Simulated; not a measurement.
# Ba2Ag4S4, PBE: a self-consistent calculation at fixed positions

Program: an electronic-structure code (development build), plane waves with its own PAW datasets. The cell is disordered. It was generated, and needn't be a real material.

## Input

Lengths are in Å, energies in eV and positions fractional. Keys for the starting density, mixing and convergence are left out.

```yaml
crystal:
  lattice:
    - [5.897233, -0.401381, 1.265032]
    - [-0.646048, 6.418805, 1.39799]
    - [-0.789184, 0.22961, 6.832863]
  atoms:
    - { symbol: Ba, position: [0.056783, 0.512826, 0.039329] }
    - { symbol: Ba, position: [0.32713, 0.211242, 0.483758] }
    - { symbol: Ag, position: [0.53314, 0.866534, 0.942439] }
    - { symbol: Ag, position: [0.790039, 0.972723, 0.537771] }
    - { symbol: Ag, position: [0.067334, 0.978618, 0.162648] }
    - { symbol: Ag, position: [0.929602, 0.555125, 0.564905] }
    - { symbol: S, position: [0.558002, 0.290377, 0.852283] }
    - { symbol: S, position: [0.360006, 0.739762, 0.487132] }
    - { symbol: S, position: [0.652045, 0.632939, 0.283645] }
    - { symbol: S, position: [0.920417, 0.167787, 0.81553] }
kpoints:
  mp_grid: { grid: [3, 3, 3], shift: [0.0, 0.5, 0.0] }
magnetization:
  spin_polarized: false
scf:
  occupations: { method: fermi_dirac }
  lower_state_search: "off"
hamiltonian:
  pseudopotentials: { kind: paw }
  xc: pbe
basis:
  ecutwfc: 420
```

## Result

- Free energy: -45871.9626 eV per cell, -4587.1963 eV per atom (its zero depends on the PAW datasets)
- Energy extrapolated to zero smearing: -45871.8676 eV per cell
- Valence electrons: 120
- k-points at the start of the run: 14
- Spin: not polarised

Electrons near each atom are the smooth valence density's integral over a sphere (radii in Å: Ba 1.40, Ag 1.40, S 1.32). The spheres may overlap, only waves up to 11 Å⁻¹ are summed, and the values aren't ionic charges.

| Atom | Electrons |
|---|---|
| Ba 1 | 7.34 |
| Ba 2 | 7.38 |
| Ag 3 | 17.91 |
| Ag 4 | 17.95 |
| Ag 5 | 17.93 |
| Ag 6 | 17.97 |
| S 7 | 5.14 |
| S 8 | 5.13 |
| S 9 | 5.24 |
| S 10 | 5.25 |

Long-wave Fourier components of the smooth valence density, as the integral over the cell of the density times exp(-iG·r), in electrons:

| h k l | d, Å | Re | Im |
|---|---|---|---|
| 0 0 1 | 6.602 | -8.82 | 3.02 |
| 0 1 0 | 6.317 | 21.2 | 16.6 |
| 1 0 0 | 5.955 | 15.5 | 15.6 |
| 0 1 1 | 5.333 | 15.6 | -4.73 |
| 1 0 1 | 4.734 | -27.3 | -23.3 |
| 1 -1 0 | 4.685 | 0.46 | 8.50 |
| 1 0 -1 | 4.164 | -0.28 | -4.50 |
| 0 1 -1 | 4.054 | 6.45 | 8.49 |
| 1 1 0 | 4.050 | -13.4 | -1.11 |
| 1 -1 -1 | 4.010 | 7.49 | 25.1 |
| 1 1 1 | 3.936 | 1.49 | -33.8 |
| 1 -1 1 | 3.656 | -13.6 | -12.5 |
| 0 1 2 | 3.312 | 5.77 | 10.6 |
| 0 0 2 | 3.301 | 29.9 | -13.4 |

This state isn't known to be the ground state.
